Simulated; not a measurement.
# AuLa, r2SCAN: a self-consistent calculation at fixed positions

Program: an electronic-structure code (development build), plane waves with its own PAW datasets. The cell is a known structure type with other elements put in, at an estimated volume. It was generated, and needn't be a real material.

## Input

Lengths are in Å, energies in eV and positions fractional. Keys for the starting density, mixing and convergence are left out.

```yaml
crystal:
  lattice:
    - [3.675724, 0.0, 0.0]
    - [0.0, 3.675724, 0.0]
    - [0.0, 0.0, 3.675724]
  atoms:
    - { symbol: Au, position: [0.5, 0.5, 0.5] }
    - { symbol: La, position: [0.0, 0.0, 0.0] }
kpoints:
  mp_grid: { grid: [5, 5, 5], shift: [0.0, 0.0, 0.0] }
magnetization:
  spin_polarized: false
scf:
  occupations: { method: fermi_dirac }
  lower_state_search: "off"
hamiltonian:
  pseudopotentials: { kind: paw }
  xc: r2scan
basis:
  ecutwfc: 500
```

## Result

- Free energy: -19429.8125 eV per cell, -9714.9063 eV per atom (its zero depends on the PAW datasets)
- Energy extrapolated to zero smearing: -19429.7903 eV per cell
- Valence electrons: 30
- k-points at the start of the run: 10
- Spin: not polarised

Electrons near each atom are the smooth valence density's integral over a sphere (radii in Å: Au 1.40, La 1.40). The spheres may overlap, only waves up to 11 Å⁻¹ are summed, and the values aren't ionic charges.

| Atom | Electrons |
|---|---|
| Au 1 | 17.97 |
| La 2 | 8.24 |

Long-wave Fourier components of the smooth valence density, as the integral over the cell of the density times exp(-iG·r), in electrons:

| h k l | d, Å | Re | Im |
|---|---|---|---|
| 0 0 1 | 3.676 | -8.37 | 0.00 |
| 0 1 0 | 3.676 | -8.37 | 0.00 |
| 1 0 0 | 3.676 | -8.37 | 0.00 |
| 0 1 1 | 2.599 | 13.1 | 0.00 |
| 0 1 -1 | 2.599 | 13.1 | 0.00 |
| 1 0 1 | 2.599 | 13.1 | 0.00 |
| 1 0 -1 | 2.599 | 13.1 | 0.00 |
| 1 1 0 | 2.599 | 13.1 | 0.00 |
| 1 -1 0 | 2.599 | 13.1 | 0.00 |
| 1 1 1 | 2.122 | -5.82 | 0.00 |
| 1 1 -1 | 2.122 | -5.82 | 0.00 |
| 1 -1 1 | 2.122 | -5.82 | 0.00 |
| 1 -1 -1 | 2.122 | -5.82 | 0.00 |
| 0 0 2 | 1.838 | 6.92 | 0.00 |

This state isn't known to be the ground state.
